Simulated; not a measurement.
# Rh2O4, r2SCAN +U with spin-orbit coupling: a self-consistent calculation at fixed positions

Program: an electronic-structure code (development build), plane waves with its own PAW datasets. The cell is a known structure type with other elements put in, at an estimated volume. It was generated, and needn't be a real material.

## Input

Lengths are in Å, energies in eV and positions fractional. Keys for the starting density, mixing and convergence are left out.

```yaml
crystal:
  lattice:
    - [4.65952068, 0.0, 0.0]
    - [0.0, 4.65952068, 0.0]
    - [0.0, 0.0, 3.06294373]
  atoms:
    - { symbol: Rh, position: [0.0, 0.0, 0.0] }
    - { symbol: Rh, position: [0.5, 0.5, 0.5] }
    - { symbol: O, position: [0.304, 0.304, 0.0] }
    - { symbol: O, position: [0.696, 0.696, 0.0] }
    - { symbol: O, position: [0.804, 0.196, 0.5] }
    - { symbol: O, position: [0.196, 0.804, 0.5] }
kpoints:
  mp_grid: { grid: [4, 4, 6], shift: [0.0, 0.0, 0.0] }
magnetization:
  noncollinear: true
  spin_orbit: true
scf:
  occupations: { method: fermi_dirac, width: 0.0113 }
hamiltonian:
  pseudopotentials: { kind: paw_fr }
  xc: r2scan
  hubbard:
    projectors: all-electron-ortho-atomic
    sites: [{ species: Rh, l: d, u_eff: 1.64 }]
basis:
  ecutwfc: 500
```

## Result

- Free energy: -15083.6724 eV per cell, -2513.9454 eV per atom (its zero depends on the PAW datasets)
- Energy extrapolated to zero smearing: -15083.6715 eV per cell
- Valence electrons: 58
- k-points at the start of the run: 24
- Spin: spinor wavefunctions, with every site's spin moment under 0.01 μB

Electrons near each atom are the smooth valence density's integral over a sphere (radii in Å: Rh 1.40, O 0.95). The spheres may overlap, only waves up to 11 Å⁻¹ are summed, and the values aren't ionic charges.

| Atom | Electrons |
|---|---|
| Rh 1 | 16.67 |
| Rh 2 | 16.67 |
| O 3 | 5.67 |
| O 4 | 5.67 |
| O 5 | 5.67 |
| O 6 | 5.67 |

Eigenvalues of the Hubbard occupation matrices (spin and orbital together):

- Rh 1 4d: 0.44 0.44 0.46 0.46 0.84 0.84 0.91 0.91 0.98 0.98
- Rh 2 4d: 0.44 0.44 0.46 0.46 0.84 0.84 0.91 0.91 0.98 0.98

Long-wave Fourier components of the smooth valence density, as its integral over the cell times exp(-iG·r), in electrons:

| h k l | d, Å | Re | Im |
|---|---|---|---|
| 1 1 0 | 3.295 | 24.5 | 0.00 |
| 1 -1 0 | 3.295 | 24.5 | 0.00 |
| 0 1 1 | 2.559 | 12.9 | 0.00 |
| 0 1 -1 | 2.559 | 12.9 | 0.00 |
| 1 0 1 | 2.559 | 12.9 | 0.00 |
| 1 0 -1 | 2.559 | 12.9 | 0.00 |
| 0 2 0 | 2.330 | 5.31 | 0.00 |
| 2 0 0 | 2.330 | 5.31 | 0.00 |
| 1 1 1 | 2.243 | -12.2 | 0.00 |
| 1 1 -1 | 2.243 | -12.2 | 0.00 |
| 1 -1 1 | 2.243 | 12.2 | 0.00 |
| 1 -1 -1 | 2.243 | 12.2 | 0.00 |
| 1 2 0 | 2.084 | 7.51 | 0.00 |
| 1 -2 0 | 2.084 | -7.51 | 0.00 |

A later search on this cell and these settings reached a state 22 meV per atom lower, so the state above isn't the ground state.
